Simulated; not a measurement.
# Si2O6Na4, PBE: a self-consistent calculation at fixed positions

Program: an electronic-structure code (development build), plane waves with its own PAW datasets. The cell matches entry 2310858 of the Crystallography Open Database, at 0.993 times its volume per atom.

## Input

Lengths are in Å, energies in eV and positions fractional. Keys for the starting density, mixing and convergence are left out.

```yaml
crystal:
  lattice:
    - [0.0, 6.005143, 0.0]
    - [5.20213, -3.002572, 0.0]
    - [0.0, 0.0, -4.79813]
  atoms:
    - { symbol: Si, position: [0.166, 0.0, 0.437] }
    - { symbol: Si, position: [0.834, 0.0, 0.937] }
    - { symbol: O, position: [0.416, 0.26, 0.5] }
    - { symbol: O, position: [0.584, 0.74, 0.0] }
    - { symbol: O, position: [0.156, 0.74, 0.5] }
    - { symbol: O, position: [0.844, 0.26, 0.0] }
    - { symbol: Na, position: [0.505, 0.332, 0.0] }
    - { symbol: Na, position: [0.495, 0.668, 0.5] }
    - { symbol: Na, position: [0.173, 0.668, 0.0] }
    - { symbol: Na, position: [0.827, 0.332, 0.5] }
    - { symbol: O, position: [0.077, 0.0, 0.105] }
    - { symbol: O, position: [0.923, 0.0, 0.605] }
kpoints:
  mp_grid: { grid: [4, 4, 4], shift: [0.0, 0.0, 0.0] }
magnetization:
  spin_polarized: false
scf:
  occupations: { method: fermi_dirac }
  lower_state_search: "off"
hamiltonian:
  pseudopotentials: { kind: paw }
  xc: pbe
basis:
  ecutwfc: 420
```

## Result

- Free energy: -10634.7135 eV per cell, -886.2261 eV per atom (its zero depends on the PAW datasets)
- Energy extrapolated to zero smearing: -10634.7135 eV per cell
- Valence electrons: 80
- k-points at the start of the run: 21
- Spin: not polarised

Electrons near each atom are the smooth valence density's integral over a sphere (radii in Å: Si 1.40, O 0.95, Na 1.40). The spheres may overlap, only waves up to 11 Å⁻¹ are summed, and the values aren't ionic charges.

| Atom | Electrons |
|---|---|
| Si 1 | 7.58 |
| Si 2 | 7.58 |
| O 3 | 5.87 |
| O 4 | 5.87 |
| O 5 | 5.87 |
| O 6 | 5.87 |
| Na 7 | 8.46 |
| Na 8 | 8.46 |
| Na 9 | 8.46 |
| Na 10 | 8.46 |
| O 11 | 5.96 |
| O 12 | 5.96 |

Long-wave Fourier components of the smooth valence density, as its integral over the cell times exp(-iG·r), in electrons:

| h k l | d, Å | Re | Im |
|---|---|---|---|
| 0 1 0 | 5.202 | -1.04 | 0.00 |
| 1 0 0 | 5.201 | 0.36 | 0.00 |
| 1 -1 0 | 5.201 | 0.36 | 0.00 |
| 1 0 1 | 3.527 | -3.74 | -0.11 |
| 1 0 -1 | 3.527 | 3.74 | -0.11 |
| 1 -1 1 | 3.527 | -3.74 | -0.11 |
| 1 -1 -1 | 3.527 | 3.74 | -0.11 |
| 1 -2 0 | 3.003 | 26.4 | 0.00 |
| 1 1 0 | 3.003 | 26.4 | 0.00 |
| 2 -1 0 | 3.003 | -24.1 | 0.00 |
| 0 2 0 | 2.601 | -20.2 | 0.00 |
| 2 0 0 | 2.600 | 10.5 | 0.00 |
| 2 -2 0 | 2.600 | 10.5 | 0.00 |
| 1 -2 1 | 2.546 | -2.60 | 6.71 |

This state isn't known to be the ground state.
